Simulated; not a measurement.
# F2Ce2S2, r2SCAN: a self-consistent calculation at fixed positions

Program: an electronic-structure code (development build), plane waves with its own PAW datasets. The cell is a known structure type with other elements put in, at an estimated volume. It was generated, and needn't be a real material.

## Input

Lengths are in Å, energies in eV and positions fractional. Keys for the starting density, mixing and convergence are left out.

```yaml
crystal:
  lattice:
    - [4.05803578, 0.0, 0.0]
    - [0.0, 4.05803578, 0.0]
    - [0.0, 0.0, 7.00116068]
  atoms:
    - { symbol: F, position: [0.75, 0.25, 0.0] }
    - { symbol: F, position: [0.25, 0.75, 0.0] }
    - { symbol: Ce, position: [0.25, 0.25, 0.2305] }
    - { symbol: Ce, position: [0.75, 0.75, 0.7695] }
    - { symbol: S, position: [0.25, 0.25, 0.648] }
    - { symbol: S, position: [0.75, 0.75, 0.352] }
kpoints:
  mp_grid: { grid: [5, 5, 3], shift: [0.0, 0.0, 0.5] }
magnetization:
  spin_polarized: true
scf:
  occupations: { method: fermi_dirac }
hamiltonian:
  pseudopotentials: { kind: paw }
  xc: r2scan
basis:
  ecutwfc: 500
```

## Result

- Free energy: -16624.8518 eV per cell, -2770.8086 eV per atom (its zero depends on the PAW datasets)
- Energy extrapolated to zero smearing: -16624.8402 eV per cell
- Valence electrons: 50
- k-points at the start of the run: 38 (the crystal's symmetry wasn't imposed)
- Spin: collinear
- Total spin moment of the cell: about 2.0 μB

Electrons near each atom are the smooth valence density's integral over a sphere (radii in Å: F 0.96, Ce 1.40, S 1.32). The spheres may overlap, only waves up to 11 Å⁻¹ are summed, and the values aren't ionic charges. The spin moments are the program's own, from other spheres that don't overlap.

| Atom | Electrons | Spin moment, μB |
|---|---|---|
| F 1 | 6.74 | 0.00 |
| F 2 | 6.74 | 0.00 |
| Ce 3 | 9.17 | 0.97 |
| Ce 4 | 9.17 | 0.97 |
| S 5 | 5.41 | -0.03 |
| S 6 | 5.41 | -0.03 |

Long-wave Fourier components of the smooth valence density, as its integral over the cell times exp(-iG·r), in electrons:

| h k l | d, Å | Re | Im |
|---|---|---|---|
| 0 0 1 | 7.001 | 9.46 | 0.00 |
| 0 1 1 | 3.511 | -5.89 | 0.00 |
| 0 1 -1 | 3.511 | 5.89 | 0.00 |
| 1 0 1 | 3.511 | -5.89 | 0.00 |
| 1 0 -1 | 3.511 | 5.89 | 0.00 |
| 0 0 2 | 3.501 | -1.29 | 0.00 |
| 1 1 0 | 2.869 | -2.72 | 0.00 |
| 1 -1 0 | 2.869 | 2.72 | 0.00 |
| 1 1 1 | 2.655 | 11.9 | 0.00 |
| 1 1 -1 | 2.655 | 11.9 | 0.00 |
| 1 -1 1 | 2.655 | -11.9 | 0.00 |
| 1 -1 -1 | 2.655 | -11.9 | 0.00 |
| 0 1 2 | 2.651 | -5.76 | 0.00 |
| 0 1 -2 | 2.651 | 5.76 | 0.00 |

This state isn't known to be the ground state. An open f shell has many self-consistent states, and a run often ends in a higher one.
